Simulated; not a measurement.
# CsGeF6, r2SCAN: a self-consistent calculation at fixed positions

Program: an electronic-structure code (development build), plane waves with its own PAW datasets. The cell is a known structure type with other elements put in, then strained and with its atoms displaced. It was generated, and needn't be a real material.

## Input

Lengths are in Å, energies in eV and positions fractional. Keys for the starting density, mixing and convergence are left out.

```yaml
crystal:
  lattice:
    - [3.717489, 2.177945, 2.511037]
    - [-3.76612, 2.128606, 2.621714]
    - [-0.067045, -4.572502, 2.786743]
  atoms:
    - { symbol: Cs, position: [0.50795, 0.49774, 0.526589] }
    - { symbol: Ge, position: [0.990571, 0.019266, 0.989881] }
    - { symbol: F, position: [0.183104, 0.313913, 0.916694] }
    - { symbol: F, position: [0.903838, 0.223038, 0.269803] }
    - { symbol: F, position: [0.266032, 0.926415, 0.196333] }
    - { symbol: F, position: [0.751801, 0.708031, 0.050038] }
    - { symbol: F, position: [0.072268, 0.81867, 0.709308] }
    - { symbol: F, position: [0.68914, 0.092415, 0.80719] }
kpoints:
  mp_grid: { grid: [4, 4, 4], shift: [0.5, 0.5, 0.5] }
magnetization:
  spin_polarized: false
scf:
  occupations: { method: fermi_dirac, width: 0.0223 }
  lower_state_search: "off"
hamiltonian:
  pseudopotentials: { kind: paw }
  xc: r2scan
basis:
  ecutwfc: 500
```

## Result

- Free energy: -14848.9886 eV per cell, -1856.1236 eV per atom (its zero depends on the PAW datasets)
- Energy extrapolated to zero smearing: -14848.9720 eV per cell
- Valence electrons: 65
- k-points at the start of the run: 32
- Spin: not polarised

Electrons near each atom are the smooth valence density's integral over a sphere (radii in Å: Cs 1.40, Ge 1.40, F 0.96). The spheres may overlap, only waves up to 11 Å⁻¹ are summed, and the values aren't ionic charges.

| Atom | Electrons |
|---|---|
| Cs 1 | 6.69 |
| Ge 2 | 14.82 |
| F 3 | 6.72 |
| F 4 | 6.66 |
| F 5 | 6.70 |
| F 6 | 6.62 |
| F 7 | 6.68 |
| F 8 | 6.72 |

Long-wave Fourier components of the smooth valence density, as its integral over the cell times exp(-iG·r), in electrons:

| h k l | d, Å | Re | Im |
|---|---|---|---|
| 0 0 1 | 5.292 | 19.6 | 2.79 |
| 0 1 0 | 5.005 | 16.4 | -2.35 |
| 1 0 0 | 4.914 | 16.5 | 1.90 |
| 1 0 -1 | 3.861 | 14.5 | 1.64 |
| 0 1 -1 | 3.822 | 14.9 | -1.72 |
| 1 -1 0 | 3.740 | 13.6 | 2.15 |
| 0 1 1 | 3.476 | 12.2 | -1.02 |
| 1 0 1 | 3.388 | 12.4 | 1.55 |
| 1 1 0 | 3.312 | 13.7 | -2.48 |
| 1 -1 -1 | 3.096 | 11.9 | 2.24 |
| 1 1 -1 | 3.019 | 13.5 | -1.55 |
| 1 -1 1 | 3.015 | 12.6 | 6.32 |
| 0 0 2 | 2.646 | 0.32 | 0.76 |
| 1 1 1 | 2.635 | -19.0 | -2.50 |

This state isn't known to be the ground state.
